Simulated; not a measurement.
# I6HfLa2, PBE0: a self-consistent calculation at fixed positions

Program: an electronic-structure code (development build), plane waves with its own PAW datasets. The cell is a known structure type with other elements put in, at an estimated volume. It was generated, and needn't be a real material.

## Input

Lengths are in Å, energies in eV and positions fractional. Keys for the starting density, mixing and convergence are left out.

```yaml
crystal:
  lattice:
    - [0.0, 5.719354, 5.719354]
    - [5.719354, 0.0, 5.719354]
    - [5.719354, 5.719354, 0.0]
  atoms:
    - { symbol: I, position: [0.7563, 0.2437, 0.2437] }
    - { symbol: I, position: [0.2437, 0.7563, 0.2437] }
    - { symbol: I, position: [0.2437, 0.7563, 0.7563] }
    - { symbol: I, position: [0.7563, 0.2437, 0.7563] }
    - { symbol: I, position: [0.2437, 0.2437, 0.7563] }
    - { symbol: I, position: [0.7563, 0.7563, 0.2437] }
    - { symbol: Hf, position: [0.0, 0.0, 0.0] }
    - { symbol: La, position: [0.25, 0.25, 0.25] }
    - { symbol: La, position: [0.75, 0.75, 0.75] }
kpoints:
  mp_grid: { grid: [2, 2, 2], shift: [0, 0, 0] }
magnetization:
  spin_polarized: false
scf:
  occupations: { method: fermi_dirac, width: 0.0186 }
hamiltonian:
  pseudopotentials: { kind: paw }
  xc: pbe0
basis:
  ecutwfc: 420
```

## Result

The hybrid ran on the mesh above. Its free energy and density were then corrected to a 3×3×3 mesh, by adding the change that a PBE run showed between the two meshes.

- Free energy: -73331.5788 eV per cell, -8147.9532 eV per atom (its zero depends on the PAW datasets)
- Valence electrons: 150
- k-points at the start of the run: 3
- Spin: not polarised

Electrons near each atom are the smooth valence density's integral over a sphere (radii in Å: I 1.40, Hf 1.40, La 1.40). The spheres may overlap, only waves up to 11 Å⁻¹ are summed, and the values aren't ionic charges.

| Atom | Electrons |
|---|---|
| I 1 | 15.12 |
| I 2 | 15.12 |
| I 3 | 15.12 |
| I 4 | 15.12 |
| I 5 | 15.12 |
| I 6 | 15.12 |
| Hf 7 | 24.01 |
| La 8 | 7.99 |
| La 9 | 7.99 |

Long-wave Fourier components of the smooth valence density, as its integral over the cell times exp(-iG·r), in electrons:

| h k l | d, Å | Re | Im |
|---|---|---|---|
| 1 1 1 | 6.604 | 27.0 | 0.00 |
| 0 1 0 | 6.604 | 27.0 | 0.00 |
| 1 0 0 | 6.604 | 27.0 | 0.00 |
| 0 0 1 | 6.604 | 27.0 | 0.00 |
| 0 1 1 | 5.719 | 36.5 | 0.00 |
| 1 0 1 | 5.719 | 36.5 | 0.00 |
| 1 1 0 | 5.719 | 36.5 | 0.00 |
| 0 1 -1 | 4.044 | 6.92 | 0.00 |
| 1 0 -1 | 4.044 | 6.92 | 0.00 |
| 1 1 2 | 4.044 | 6.92 | 0.00 |
| 1 2 1 | 4.044 | 6.92 | 0.00 |
| 1 -1 0 | 4.044 | 6.92 | 0.00 |
| 2 1 1 | 4.044 | 6.92 | 0.00 |
| 0 2 1 | 3.449 | 17.9 | 0.00 |

This state isn't known to be the ground state.
